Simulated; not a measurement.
# BiSe2Tl, PBE: a self-consistent calculation at fixed positions

Program: an electronic-structure code (development build), plane waves with its own PAW datasets. The cell is a known structure type with other elements put in, at an estimated volume. It was generated, and needn't be a real material.

## Input

Lengths are in Å, energies in eV and positions fractional. Keys for the starting density, mixing and convergence are left out.

```yaml
crystal:
  lattice:
    - [1.211359, -4.183165, 0.0]
    - [1.211359, -1.91619, -3.718479]
    - [7.828469, 0.0, 0.0]
  atoms:
    - { symbol: Bi, position: [0.5, 0.5, 0.5] }
    - { symbol: Se, position: [0.75, 0.75, 0.75] }
    - { symbol: Se, position: [0.25, 0.25, 0.25] }
    - { symbol: Tl, position: [0.0, 0.0, 0.0] }
kpoints:
  mp_grid: { grid: [5, 5, 3], shift: [0.5, 0.5, 0.5] }
magnetization:
  spin_polarized: false
scf:
  occupations: { method: fermi_dirac }
  lower_state_search: "off"
hamiltonian:
  pseudopotentials: { kind: paw }
  xc: pbe
basis:
  ecutwfc: 420
```

## Result

- Free energy: -34780.3694 eV per cell, -8695.0924 eV per atom (its zero depends on the PAW datasets)
- Energy extrapolated to zero smearing: -34780.3681 eV per cell
- Valence electrons: 60
- k-points at the start of the run: 24
- Spin: not polarised

Electrons near each atom are the smooth valence density's integral over a sphere (radii in Å: Bi 1.40, Se 1.40, Tl 1.40). The spheres may overlap, only waves up to 11 Å⁻¹ are summed, and the values aren't ionic charges.

| Atom | Electrons |
|---|---|
| Bi 1 | 12.57 |
| Se 2 | 14.89 |
| Se 3 | 14.89 |
| Tl 4 | 11.22 |

Long-wave Fourier components of the smooth valence density, as its integral over the cell times exp(-iG·r), in electrons:

| h k l | d, Å | Re | Im |
|---|---|---|---|
| 0 0 1 | 7.414 | -1.66 | 0.00 |
| 1 0 0 | 3.719 | -1.09 | 0.00 |
| 1 1 1 | 3.719 | -1.09 | 0.00 |
| 0 1 0 | 3.719 | -1.09 | 0.00 |
| 0 0 2 | 3.707 | -6.74 | 0.00 |
| 1 0 1 | 3.572 | -6.76 | 0.00 |
| 1 1 0 | 3.572 | -6.77 | 0.00 |
| 0 1 1 | 3.572 | -6.76 | 0.00 |
| 1 0 -1 | 3.121 | 37.7 | 0.00 |
| 0 1 -1 | 3.121 | 37.7 | 0.00 |
| 1 1 2 | 3.121 | 37.7 | 0.00 |
| 1 1 -1 | 2.877 | -0.84 | 0.00 |
| 0 1 2 | 2.877 | -0.84 | 0.00 |
| 1 0 2 | 2.877 | -0.84 | 0.00 |

This state isn't known to be the ground state.
